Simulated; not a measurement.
# ZrAu, a composed functional: a self-consistent calculation at fixed positions

Program: an electronic-structure code (development build), plane waves with its own PAW datasets. The cell is a crystal's, with a point defect. It was generated, and needn't be a real material.

## Input

Lengths are in Å, energies in eV and positions fractional. Keys for the starting density, mixing and convergence are left out.

```yaml
crystal:
  lattice:
    - [-0.038207, 3.326861, -0.039852]
    - [3.441808, -0.038207, -0.043105]
    - [1.77755, 1.71436, -5.974493]
  atoms:
    - { symbol: Zr, position: [0.315798, 0.37217, 0.308263] }
    - { symbol: Au, position: [0.972614, 0.070505, 0.936833] }
kpoints:
  mp_grid: { grid: [3, 3, 2], shift: [0, 0, 0] }
magnetization:
  spin_polarized: false
scf:
  occupations: { method: fermi_dirac, width: 0.015 }
hamiltonian:
  pseudopotentials: { kind: paw }
  xc: { exchange: pbe, correlation: pbe, exx: { coeff: 0.296 } }
basis:
  ecutwfc: 420
```

## Result

The hybrid ran on the mesh above. Its free energy and density were then corrected to a 6×6×3 mesh, by adding the change that a PBE run showed between the two meshes.

- Free energy: -17333.5265 eV per cell, -8666.7633 eV per atom (its zero depends on the PAW datasets)
- Valence electrons: 31
- k-points at the start of the run: 10
- Spin: not polarised

Electrons near each atom are the smooth valence density's integral over a sphere (radii in Å: Zr 1.40, Au 1.40). The spheres may overlap, only waves up to 11 Å⁻¹ are summed, and the values aren't ionic charges.

| Atom | Electrons |
|---|---|
| Zr 1 | 9.61 |
| Au 2 | 17.65 |

Long-wave Fourier components of the smooth valence density, as its integral over the cell times exp(-iG·r), in electrons:

| h k l | d, Å | Re | Im |
|---|---|---|---|
| 0 0 1 | 5.930 | 12.0 | -2.53 |
| 0 1 1 | 3.327 | 10.0 | 5.07 |
| 0 1 0 | 3.282 | 7.05 | -9.80 |
| 1 0 1 | 3.222 | 6.12 | 10.9 |
| 1 0 0 | 3.182 | 9.67 | -3.30 |
| 0 0 2 | 2.965 | 3.70 | 12.1 |
| 0 1 2 | 2.629 | 14.7 | 3.87 |
| 1 0 2 | 2.576 | 10.2 | 10.3 |
| 0 1 -1 | 2.563 | 11.2 | -9.31 |
| 1 0 -1 | 2.515 | 14.2 | -2.36 |
| 1 -1 0 | 2.419 | 11.6 | 6.86 |
| 1 1 1 | 2.364 | 13.1 | 1.24 |
| 1 -1 -1 | 2.240 | 5.70 | 4.68 |
| 1 -1 1 | 2.240 | 4.40 | 3.31 |

This state isn't known to be the ground state.
